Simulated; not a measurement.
# F6OsB, r2SCAN: a self-consistent calculation at fixed positions

Program: an electronic-structure code (development build), plane waves with its own PAW datasets. The cell is a known structure type with other elements put in, at an estimated volume. It was generated, and needn't be a real material.

## Input

Lengths are in Å, energies in eV and positions fractional. Keys for the starting density, mixing and convergence are left out.

```yaml
crystal:
  lattice:
    - [4.97438, 0.0, 0.0]
    - [-2.48719, 4.307945, 0.0]
    - [-2.48719, 1.435982, 4.424716]
  atoms:
    - { symbol: F, position: [0.421, 0.981, 0.249] }
    - { symbol: F, position: [0.019, 0.191, 0.249] }
    - { symbol: F, position: [0.809, 0.579, 0.249] }
    - { symbol: F, position: [0.579, 0.019, 0.751] }
    - { symbol: F, position: [0.981, 0.809, 0.751] }
    - { symbol: F, position: [0.191, 0.421, 0.751] }
    - { symbol: Os, position: [0.5, 0.5, 0.5] }
    - { symbol: B, position: [0.0, 0.0, 0.0] }
kpoints:
  mp_grid: { grid: [5, 5, 4], shift: [0.0, 0.0, 0.5] }
magnetization:
  spin_polarized: false
scf:
  occupations: { method: methfessel_paxton, width: 0.0329 }
  lower_state_search: "off"
hamiltonian:
  pseudopotentials: { kind: paw }
  xc: r2scan
basis:
  ecutwfc: 500
```

## Result

- Free energy: -16404.1304 eV per cell, -2050.5163 eV per atom (its zero depends on the PAW datasets)
- Energy extrapolated to zero smearing: -16404.1299 eV per cell
- Valence electrons: 61
- k-points at the start of the run: 50
- Spin: not polarised

Electrons near each atom are the smooth valence density's integral over a sphere (radii in Å: F 0.96, Os 1.40, B 1.15). The spheres may overlap, only waves up to 11 Å⁻¹ are summed, and the values aren't ionic charges.

| Atom | Electrons |
|---|---|
| F 1 | 6.62 |
| F 2 | 6.62 |
| F 3 | 6.62 |
| F 4 | 6.62 |
| F 5 | 6.62 |
| F 6 | 6.62 |
| Os 7 | 13.97 |
| B 8 | 2.02 |

Long-wave Fourier components of the smooth valence density, as its integral over the cell times exp(-iG·r), in electrons:

| h k l | d, Å | Re | Im |
|---|---|---|---|
| 0 0 1 | 4.425 | -9.85 | 0.00 |
| 0 1 0 | 4.098 | -3.94 | 0.00 |
| 1 0 0 | 4.098 | -3.94 | 0.00 |
| 1 -1 -1 | 4.098 | -3.94 | 0.00 |
| 0 1 1 | 3.614 | 7.59 | 0.00 |
| 1 0 -1 | 3.614 | 7.59 | 0.00 |
| 1 -1 0 | 3.614 | 7.59 | 0.00 |
| 0 1 -1 | 2.629 | 11.7 | 0.00 |
| 1 0 1 | 2.629 | 11.7 | 0.00 |
| 1 -1 -2 | 2.629 | 11.7 | 0.00 |
| 1 1 0 | 2.487 | -4.93 | 0.00 |
| 2 -1 -1 | 2.487 | -4.93 | 0.00 |
| 1 -2 -1 | 2.487 | -4.93 | 0.00 |
| 1 0 -2 | 2.260 | -10.3 | 0.00 |

This state isn't known to be the ground state.
